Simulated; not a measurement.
# PdLu, r2SCAN: a self-consistent calculation at fixed positions

Program: an electronic-structure code (development build), plane waves with its own PAW datasets. The cell is disordered. It was generated, and needn't be a real material.

## Input

Lengths are in Å, energies in eV and positions fractional. Keys for the starting density, mixing and convergence are left out.

```yaml
crystal:
  lattice:
    - [3.589129, -0.124755, -0.495746]
    - [0.095012, 3.093453, -0.40012]
    - [0.551878, 0.883032, 3.874325]
  atoms:
    - { symbol: Pd, position: [0.364875, 0.456074, 0.75955] }
    - { symbol: Lu, position: [0.866964, 0.90632, 0.152128] }
kpoints:
  mp_grid: { grid: [5, 6, 5], shift: [0.0, 0.0, 0.0] }
magnetization:
  spin_polarized: false
scf:
  occupations: { method: fermi_dirac }
  lower_state_search: "off"
hamiltonian:
  pseudopotentials: { kind: paw }
  xc: r2scan
basis:
  ecutwfc: 500
```

## Result

- Free energy: -21730.7353 eV per cell, -10865.3676 eV per atom (its zero depends on the PAW datasets)
- Energy extrapolated to zero smearing: -21730.7130 eV per cell
- Valence electrons: 43
- k-points at the start of the run: 76
- Spin: not polarised

Electrons near each atom are the smooth valence density's integral over a sphere (radii in Å: Pd 1.40, Lu 1.40). The spheres may overlap, only waves up to 11 Å⁻¹ are summed, and the values aren't ionic charges.

| Atom | Electrons |
|---|---|
| Pd 1 | 17.29 |
| Lu 2 | 22.86 |

Long-wave Fourier components of the smooth valence density, as its integral over the cell times exp(-iG·r), in electrons:

| h k l | d, Å | Re | Im |
|---|---|---|---|
| 0 0 1 | 3.992 | 12.3 | -2.11 |
| 1 0 0 | 3.625 | 3.86 | 4.00 |
| 0 1 0 | 3.105 | 2.95 | 6.39 |
| 1 0 -1 | 2.690 | -11.8 | 22.1 |
| 1 0 1 | 2.677 | 23.3 | -9.32 |
| 0 1 1 | 2.577 | 16.7 | -15.5 |
| 1 1 0 | 2.375 | 6.13 | 22.9 |
| 1 -1 0 | 2.342 | 21.7 | 8.49 |
| 0 1 -1 | 2.342 | -2.66 | 23.1 |
| 1 1 1 | 2.109 | 4.95 | 9.84 |
| 1 -1 -1 | 2.092 | 9.36 | 6.01 |
| 0 0 2 | 1.996 | -11.5 | -10.9 |
| 1 1 -1 | 1.979 | -2.37 | 5.87 |
| 1 -1 1 | 1.955 | 5.86 | -1.87 |

This state isn't known to be the ground state.
